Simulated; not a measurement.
# Ga6N2K2, PBE: a self-consistent calculation at fixed positions

Program: an electronic-structure code (development build), plane waves with its own PAW datasets. The cell is a crystal's, with a point defect. It was generated, and needn't be a real material.

## Input

Lengths are in Å, energies in eV and positions fractional. Keys for the starting density, mixing and convergence are left out.

```yaml
crystal:
  lattice:
    - [9.129158, -0.027256, -0.014329]
    - [-0.013628, 4.643337, 0.008115]
    - [-0.007164, 0.008115, 4.665202]
  atoms:
    - { symbol: Ga, position: [0.99782, 0.476368, 0.523493] }
    - { symbol: Ga, position: [0.491719, 0.502242, 0.526169] }
    - { symbol: "N", position: [0.247099, 0.051356, 0.471191] }
    - { symbol: Ga, position: [0.73077, 0.042495, 0.480486] }
    - { symbol: Ga, position: [0.254372, 0.487848, 0.013771] }
    - { symbol: Ga, position: [0.755273, 0.523525, 0.967542] }
    - { symbol: K, position: [0.021665, 0.949349, 0.000371] }
    - { symbol: K, position: [0.495793, 0.019387, 0.976551] }
    - { symbol: Ga, position: [0.258422, 0.505644, 0.481708] }
    - { symbol: "N", position: [0.735245, 0.530111, 0.44885] }
kpoints:
  mp_grid: { grid: [2, 4, 4], shift: [0.0, 0.5, 0.5] }
magnetization:
  spin_polarized: false
scf:
  occupations: { method: fermi_dirac }
  lower_state_search: "off"
hamiltonian:
  pseudopotentials: { kind: paw }
  xc: pbe
basis:
  ecutwfc: 420
```

## Result

- Free energy: -26534.1105 eV per cell, -2653.4111 eV per atom (its zero depends on the PAW datasets)
- Energy extrapolated to zero smearing: -26534.0340 eV per cell
- Valence electrons: 106
- k-points at the start of the run: 16
- Spin: not polarised

Electrons near each atom are the smooth valence density's integral over a sphere (radii in Å: Ga 1.40, N 1.02, K 1.40). The spheres may overlap, only waves up to 11 Å⁻¹ are summed, and the values aren't ionic charges.

| Atom | Electrons |
|---|---|
| Ga 1 | 11.81 |
| Ga 2 | 12.08 |
| N 3 | 4.43 |
| Ga 4 | 11.77 |
| Ga 5 | 12.06 |
| Ga 6 | 11.75 |
| K 7 | 7.93 |
| K 8 | 7.93 |
| Ga 9 | 12.64 |
| N 10 | 4.59 |

Long-wave Fourier components of the smooth valence density, as its integral over the cell times exp(-iG·r), in electrons:

| h k l | d, Å | Re | Im |
|---|---|---|---|
| 1 0 0 | 9.129 | -2.48 | -2.00 |
| 0 0 1 | 4.665 | -16.6 | 0.97 |
| 0 1 0 | 4.643 | -30.6 | -2.43 |
| 2 0 0 | 4.564 | -16.7 | -1.08 |
| 1 0 -1 | 4.159 | 4.55 | 0.28 |
| 1 0 1 | 4.149 | -0.24 | -1.11 |
| 1 -1 0 | 4.149 | 0.52 | 10.7 |
| 1 1 0 | 4.129 | -1.51 | 13.3 |
| 0 1 1 | 3.297 | 10.5 | 2.83 |
| 0 1 -1 | 3.285 | 11.1 | 8.34 |
| 2 0 -1 | 3.268 | -0.52 | -5.88 |
| 2 -1 0 | 3.265 | 10.9 | -7.76 |
| 2 0 1 | 3.258 | -2.02 | 7.38 |
| 2 1 0 | 3.245 | 10.7 | -4.59 |

This state isn't known to be the ground state.
